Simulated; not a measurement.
# Pb2Te2O8Co, a composed functional: a self-consistent calculation at fixed positions

Program: an electronic-structure code (development build), plane waves with its own PAW datasets. The cell is a crystal's, with a point defect. It was generated, and needn't be a real material.

## Input

Lengths are in Å, energies in eV and positions fractional. Keys for the starting density, mixing and convergence are left out.

```yaml
crystal:
  lattice:
    - [-0.006993, 5.195564, 0.003673]
    - [5.706905, -0.007653, 0.024669]
    - [-1.825122, 2.59578, -6.238476]
  atoms:
    - { symbol: Pb, position: [0.720565, 0.244032, 0.00207] }
    - { symbol: Pb, position: [0.246934, 0.75287, 0.994402] }
    - { symbol: Te, position: [0.011162, 0.493102, 0.495114] }
    - { symbol: Te, position: [0.496852, 0.987998, 0.48726] }
    - { symbol: O, position: [0.011114, 0.426788, 0.204515] }
    - { symbol: O, position: [0.198821, 0.06542, 0.805179] }
    - { symbol: O, position: [0.988712, 0.558638, 0.778767] }
    - { symbol: O, position: [0.763522, 0.935455, 0.20778] }
    - { symbol: O, position: [0.749313, 0.84247, 0.601205] }
    - { symbol: O, position: [0.363115, 0.674632, 0.401795] }
    - { symbol: O, position: [0.249456, 0.162738, 0.392392] }
    - { symbol: O, position: [0.658811, 0.325422, 0.59908] }
    - { symbol: Co, position: [0.339403, 0.28904, 0.865316] }
kpoints:
  mp_grid: { grid: [4, 4, 3], shift: [0.0, 0.0, 0.0] }
magnetization:
  spin_polarized: false
scf:
  occupations: { method: cold, width: 0.1001 }
  lower_state_search: "off"
hamiltonian:
  pseudopotentials: { kind: paw }
  xc: { exchange: { rpbe: 0.46, rpw86: 0.54 }, correlation: pbe }
total_charge: -1
basis:
  ecutwfc: 420
```

## Result

- Free energy: -47631.1997 eV per cell, -3663.9384 eV per atom (its zero depends on the PAW datasets)
- Energy extrapolated to zero smearing: -47631.2027 eV per cell
- Valence electrons: 126
- k-points at the start of the run: 26
- Spin: not polarised

Electrons near each atom are the smooth valence density's integral over a sphere (radii in Å: Pb 1.40, Te 1.40, O 0.95, Co 1.39). The spheres may overlap, only waves up to 11 Å⁻¹ are summed, and the values aren't ionic charges.

| Atom | Electrons |
|---|---|
| Pb 1 | 11.94 |
| Pb 2 | 11.91 |
| Te 3 | 14.67 |
| Te 4 | 14.84 |
| O 5 | 5.67 |
| O 6 | 6.00 |
| O 7 | 5.73 |
| O 8 | 5.73 |
| O 9 | 5.66 |
| O 10 | 5.76 |
| O 11 | 5.72 |
| O 12 | 5.72 |
| Co 13 | 18.40 |

Long-wave Fourier components of the smooth valence density, as its integral over the cell times exp(-iG·r), in electrons:

| h k l | d, Å | Re | Im |
|---|---|---|---|
| 0 0 1 | 6.232 | -5.52 | 10.3 |
| 0 1 0 | 5.471 | -2.24 | -15.0 |
| 0 1 -1 | 4.852 | -11.9 | -6.75 |
| 1 0 0 | 4.798 | -3.24 | -13.1 |
| 1 0 1 | 4.793 | 8.94 | -12.0 |
| 1 -1 1 | 3.824 | 26.5 | 4.20 |
| 1 1 0 | 3.815 | -23.5 | 10.2 |
| 0 1 1 | 3.631 | 7.82 | -13.2 |
| 1 -1 0 | 3.430 | -23.3 | -2.47 |
| 1 1 1 | 3.420 | 20.9 | 4.07 |
| 1 0 -1 | 3.247 | -5.33 | -3.98 |
| 1 0 2 | 3.243 | 20.7 | -8.31 |
| 0 0 2 | 3.116 | 22.2 | 14.9 |
| 0 1 -2 | 3.115 | -10.5 | 3.15 |

This state isn't known to be the ground state.
